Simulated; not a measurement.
# Ba4As2, a composed functional: a self-consistent calculation at fixed positions

Program: an electronic-structure code (development build), plane waves with its own PAW datasets. The cell is strained, with displaced atoms. It was generated, and needn't be a real material.

## Input

Lengths are in Å, energies in eV and positions fractional. Keys for the starting density, mixing and convergence are left out.

```yaml
crystal:
  lattice:
    - [-0.001226, 5.222294, -0.072213]
    - [5.274317, -0.001226, -0.083779]
    - [2.778301, 2.73272, -8.65312]
  atoms:
    - { symbol: Ba, position: [0.452817, 0.997901, 0.999259] }
    - { symbol: Ba, position: [0.013852, 0.538169, 0.00403] }
    - { symbol: Ba, position: [0.33541, 0.326533, 0.346266] }
    - { symbol: Ba, position: [0.672278, 0.695655, 0.627721] }
    - { symbol: As, position: [0.087556, 0.147784, 0.756008] }
    - { symbol: As, position: [0.843874, 0.830558, 0.277131] }
kpoints:
  mp_grid: { grid: [4, 4, 2], shift: [0.5, 0.5, 0.0] }
magnetization:
  spin_polarized: false
scf:
  occupations: { method: fermi_dirac }
  lower_state_search: "off"
hamiltonian:
  pseudopotentials: { kind: paw }
  xc: { exchange: r2scan, correlation: pbe }
basis:
  ecutwfc: 500
```

## Result

- Free energy: -33589.6497 eV per cell, -5598.2750 eV per atom (its zero depends on the PAW datasets)
- Energy extrapolated to zero smearing: -33589.6027 eV per cell
- Valence electrons: 70
- k-points at the start of the run: 16
- Spin: not polarised

Electrons near each atom are the smooth valence density's integral over a sphere (radii in Å: Ba 1.40, As 1.40). The spheres may overlap, only waves up to 11 Å⁻¹ are summed, and the values aren't ionic charges.

| Atom | Electrons |
|---|---|
| Ba 1 | 7.42 |
| Ba 2 | 7.43 |
| Ba 3 | 7.33 |
| Ba 4 | 7.35 |
| As 5 | 14.00 |
| As 6 | 14.06 |

Long-wave Fourier components of the smooth valence density, as its integral over the cell times exp(-iG·r), in electrons:

| h k l | d, Å | Re | Im |
|---|---|---|---|
| 0 0 1 | 8.569 | 4.53 | -0.83 |
| 0 1 1 | 5.086 | 15.3 | 1.01 |
| 1 0 1 | 5.034 | 12.2 | -1.04 |
| 0 1 0 | 4.994 | 9.08 | 2.97 |
| 1 0 0 | 4.955 | 12.3 | 1.76 |
| 0 0 2 | 4.285 | -14.8 | 4.45 |
| 0 1 2 | 3.939 | -5.50 | 4.69 |
| 1 0 2 | 3.909 | -9.73 | -1.02 |
| 0 1 -1 | 3.813 | -11.0 | -3.84 |
| 1 0 -1 | 3.801 | -6.92 | -8.18 |
| 1 -1 0 | 3.712 | 22.6 | 1.67 |
| 1 1 1 | 3.708 | 23.3 | 4.14 |
| 1 1 2 | 3.457 | -12.2 | -0.10 |
| 1 -1 -1 | 3.410 | -9.18 | -0.83 |

This state isn't known to be the ground state.
